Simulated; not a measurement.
# LiBa2OsO6, r2SCAN: a self-consistent calculation at fixed positions

Program: an electronic-structure code (development build), plane waves with its own PAW datasets. The cell is strained, with displaced atoms. It was generated, and needn't be a real material.

## Input

Lengths are in Å, energies in eV and positions fractional. Keys for the starting density, mixing and convergence are left out.

```yaml
crystal:
  lattice:
    - [0.023424, 4.153416, 4.066921]
    - [4.103004, 0.071304, 4.019042]
    - [4.208124, 4.210657, -0.033816]
  atoms:
    - { symbol: Li, position: [0.500662, 0.480748, 0.520359] }
    - { symbol: Ba, position: [0.246419, 0.28768, 0.235665] }
    - { symbol: Ba, position: [0.741819, 0.771275, 0.761786] }
    - { symbol: Os, position: [0.993276, 0.978336, 0.001946] }
    - { symbol: O, position: [0.769056, 0.215272, 0.227639] }
    - { symbol: O, position: [0.251359, 0.756435, 0.239874] }
    - { symbol: O, position: [0.245599, 0.759617, 0.739994] }
    - { symbol: O, position: [0.747426, 0.218477, 0.801661] }
    - { symbol: O, position: [0.21586, 0.266745, 0.752676] }
    - { symbol: O, position: [0.781518, 0.775777, 0.244801] }
kpoints:
  mp_grid: { grid: [4, 4, 4], shift: [0.0, 0.0, 0.0] }
magnetization:
  spin_polarized: false
scf:
  occupations: { method: cold, width: 0.0853 }
  lower_state_search: "off"
hamiltonian:
  pseudopotentials: { kind: paw }
  xc: r2scan
basis:
  ecutwfc: 500
```

## Result

- Free energy: -26948.2832 eV per cell, -2694.8283 eV per atom (its zero depends on the PAW datasets)
- Energy extrapolated to zero smearing: -26948.2786 eV per cell
- Valence electrons: 75
- k-points at the start of the run: 36
- Spin: not polarised

Electrons near each atom are the smooth valence density's integral over a sphere (radii in Å: Li 1.40, Ba 1.40, Os 1.40, O 0.95). The spheres may overlap, only waves up to 11 Å⁻¹ are summed, and the values aren't ionic charges.

| Atom | Electrons |
|---|---|
| Li 1 | 3.02 |
| Ba 2 | 7.37 |
| Ba 3 | 7.36 |
| Os 4 | 16.00 |
| O 5 | 5.70 |
| O 6 | 5.62 |
| O 7 | 5.64 |
| O 8 | 5.74 |
| O 9 | 5.63 |
| O 10 | 5.87 |

Long-wave Fourier components of the smooth valence density, as the integral over the cell of the density times exp(-iG·r), in electrons:

| h k l | d, Å | Re | Im |
|---|---|---|---|
| 0 0 1 | 4.827 | 13.7 | 0.00 |
| 1 1 1 | 4.774 | 13.5 | 1.69 |
| 1 0 0 | 4.741 | 12.5 | 0.28 |
| 0 1 0 | 4.667 | 12.1 | 1.56 |
| 1 0 1 | 4.145 | 13.1 | 1.65 |
| 0 1 1 | 4.142 | 13.3 | -0.43 |
| 1 1 0 | 4.059 | 13.4 | 6.26 |
| 1 1 2 | 2.976 | 8.58 | -1.32 |
| 1 0 -1 | 2.929 | 8.14 | 3.38 |
| 2 1 1 | 2.906 | 8.47 | 3.14 |
| 0 1 -1 | 2.894 | 8.19 | -0.20 |
| 1 -1 0 | 2.885 | 7.62 | 3.37 |
| 1 2 1 | 2.870 | 7.88 | 1.28 |
| 0 1 2 | 2.528 | 5.61 | 0.34 |

This state isn't known to be the ground state.
